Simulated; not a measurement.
# Rh2Te, a composed functional: a self-consistent calculation at fixed positions

Program: an electronic-structure code (development build), plane waves with its own PAW datasets. The cell is a known structure type with other elements put in, at an estimated volume. It was generated, and needn't be a real material.

## Input

Lengths are in Å, energies in eV and positions fractional. Keys for the starting density, mixing and convergence are left out.

```yaml
crystal:
  lattice:
    - [0.0, 3.081849, 3.081849]
    - [3.081849, 0.0, 3.081849]
    - [3.081849, 3.081849, 0.0]
  atoms:
    - { symbol: Rh, position: [0.25, 0.25, 0.25], spin: 1.0 }
    - { symbol: Rh, position: [0.75, 0.75, 0.75], spin: 1.0 }
    - { symbol: Te, position: [0.0, 0.0, 0.0] }
kpoints:
  mp_grid: { grid: [3, 3, 3], shift: [0, 0, 0] }
magnetization:
  spin_polarized: true
scf:
  occupations: { method: fermi_dirac }
hamiltonian:
  pseudopotentials: { kind: paw }
  xc: { preset: r2scan0, exx: 0.126 }
basis:
  ecutwfc: 500
```

## Result

The hybrid ran on the mesh above. Its free energy and density were then corrected to a 5×5×5 mesh, by adding the change that an r2SCAN run showed between the two meshes.

- Free energy: -19824.4091 eV per cell, -6608.1364 eV per atom (its zero depends on the PAW datasets)
- Valence electrons: 50
- k-points at the start of the run: 4
- Spin: collinear
- Total spin moment of the cell: about -0.3 μB

Electrons near each atom are the smooth valence density's integral over a sphere (radii in Å: Rh 1.40, Te 1.40). The spheres may overlap, only waves up to 11 Å⁻¹ are summed, and the values aren't ionic charges. The spin moments are the program's own, from other spheres that don't overlap.

| Atom | Electrons | Spin moment, μB |
|---|---|---|
| Rh 1 | 16.27 | -0.19 |
| Rh 2 | 16.27 | -0.19 |
| Te 3 | 14.29 | 0.02 |

Long-wave Fourier components of the smooth valence density, as its integral over the cell times exp(-iG·r), in electrons:

| h k l | d, Å | Re | Im |
|---|---|---|---|
| 0 1 0 | 3.559 | 10.6 | 0.00 |
| 1 0 0 | 3.559 | 10.6 | 0.00 |
| 0 0 1 | 3.559 | 10.6 | 0.00 |
| 1 1 1 | 3.559 | 10.6 | 0.00 |
| 0 1 1 | 3.082 | -12.4 | 0.00 |
| 1 0 1 | 3.082 | -12.4 | 0.00 |
| 1 1 0 | 3.082 | -12.4 | 0.00 |
| 0 1 -1 | 2.179 | 21.9 | 0.00 |
| 1 0 -1 | 2.179 | 21.9 | 0.00 |
| 1 1 2 | 2.179 | 21.9 | 0.00 |
| 1 2 1 | 2.179 | 21.9 | 0.00 |
| 1 -1 0 | 2.179 | 21.9 | 0.00 |
| 2 1 1 | 2.179 | 21.9 | 0.00 |
| 0 1 2 | 1.858 | 5.33 | 0.00 |

This state isn't known to be the ground state.
